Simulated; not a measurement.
# Lu4In4Rh4, PBE: a self-consistent calculation at fixed positions

Program: an electronic-structure code (development build), plane waves with its own PAW datasets. The cell is strained, with displaced atoms. It was generated, and needn't be a real material.

## Input

Lengths are in Å, energies in eV and positions fractional. Keys for the starting density, mixing and convergence are left out.

```yaml
crystal:
  lattice:
    - [6.928758, -0.244238, 0.013753]
    - [-0.146168, 4.252453, 0.001015]
    - [0.016899, 0.002085, 8.065396]
  atoms:
    - { symbol: Lu, position: [0.012787, 0.22067, 0.832011] }
    - { symbol: Lu, position: [0.47101, 0.747008, 0.322435] }
    - { symbol: Lu, position: [0.516349, 0.213866, 0.676844] }
    - { symbol: Lu, position: [0.969619, 0.757319, 0.175023] }
    - { symbol: In, position: [0.130968, 0.240448, 0.451428] }
    - { symbol: In, position: [0.352341, 0.765295, 0.956564] }
    - { symbol: In, position: [0.648325, 0.269248, 0.066257] }
    - { symbol: In, position: [0.867976, 0.747207, 0.563444] }
    - { symbol: Rh, position: [0.767247, 0.261483, 0.363257] }
    - { symbol: Rh, position: [0.763691, 0.731259, 0.863586] }
    - { symbol: Rh, position: [0.255583, 0.269301, 0.146921] }
    - { symbol: Rh, position: [0.256134, 0.763339, 0.630496] }
kpoints:
  mp_grid: { grid: [3, 4, 3], shift: [0.0, 0.5, 0.0] }
magnetization:
  spin_polarized: false
scf:
  occupations: { method: fermi_dirac }
  lower_state_search: "off"
hamiltonian:
  pseudopotentials: { kind: paw }
  xc: pbe
basis:
  ecutwfc: 420
```

## Result

- Free energy: -106939.8206 eV per cell, -8911.6517 eV per atom (its zero depends on the PAW datasets)
- Energy extrapolated to zero smearing: -106939.6961 eV per cell
- Valence electrons: 220
- k-points at the start of the run: 18
- Spin: not polarised

Electrons near each atom are the smooth valence density's integral over a sphere (radii in Å: Lu 1.40, In 1.40, Rh 1.40). The spheres may overlap, only waves up to 11 Å⁻¹ are summed, and the values aren't ionic charges.

| Atom | Electrons |
|---|---|
| Lu 1 | 22.97 |
| Lu 2 | 22.92 |
| Lu 3 | 22.94 |
| Lu 4 | 22.95 |
| In 5 | 11.80 |
| In 6 | 11.70 |
| In 7 | 11.77 |
| In 8 | 11.78 |
| Rh 9 | 16.44 |
| Rh 10 | 16.46 |
| Rh 11 | 16.42 |
| Rh 12 | 16.45 |

Long-wave Fourier components of the smooth valence density, as its integral over the cell times exp(-iG·r), in electrons:

| h k l | d, Å | Re | Im |
|---|---|---|---|
| 0 0 1 | 8.065 | 0.28 | -2.18 |
| 1 0 0 | 6.916 | 3.73 | 0.66 |
| 1 0 1 | 5.261 | 12.6 | 3.64 |
| 1 0 -1 | 5.240 | 14.5 | 1.89 |
| 0 1 0 | 4.245 | 5.93 | 0.89 |
| 0 0 2 | 4.033 | -25.8 | -2.29 |
| 0 1 1 | 3.757 | 15.1 | 8.83 |
| 0 1 -1 | 3.755 | -19.5 | -8.26 |
| 1 -1 0 | 3.735 | -0.85 | -2.94 |
| 1 1 0 | 3.510 | 1.95 | -4.09 |
| 1 0 2 | 3.490 | -19.4 | 3.19 |
| 1 0 -2 | 3.478 | 25.3 | -6.67 |
| 2 0 0 | 3.458 | 17.2 | 13.3 |
| 1 -1 1 | 3.392 | 18.7 | -3.01 |

This state isn't known to be the ground state.
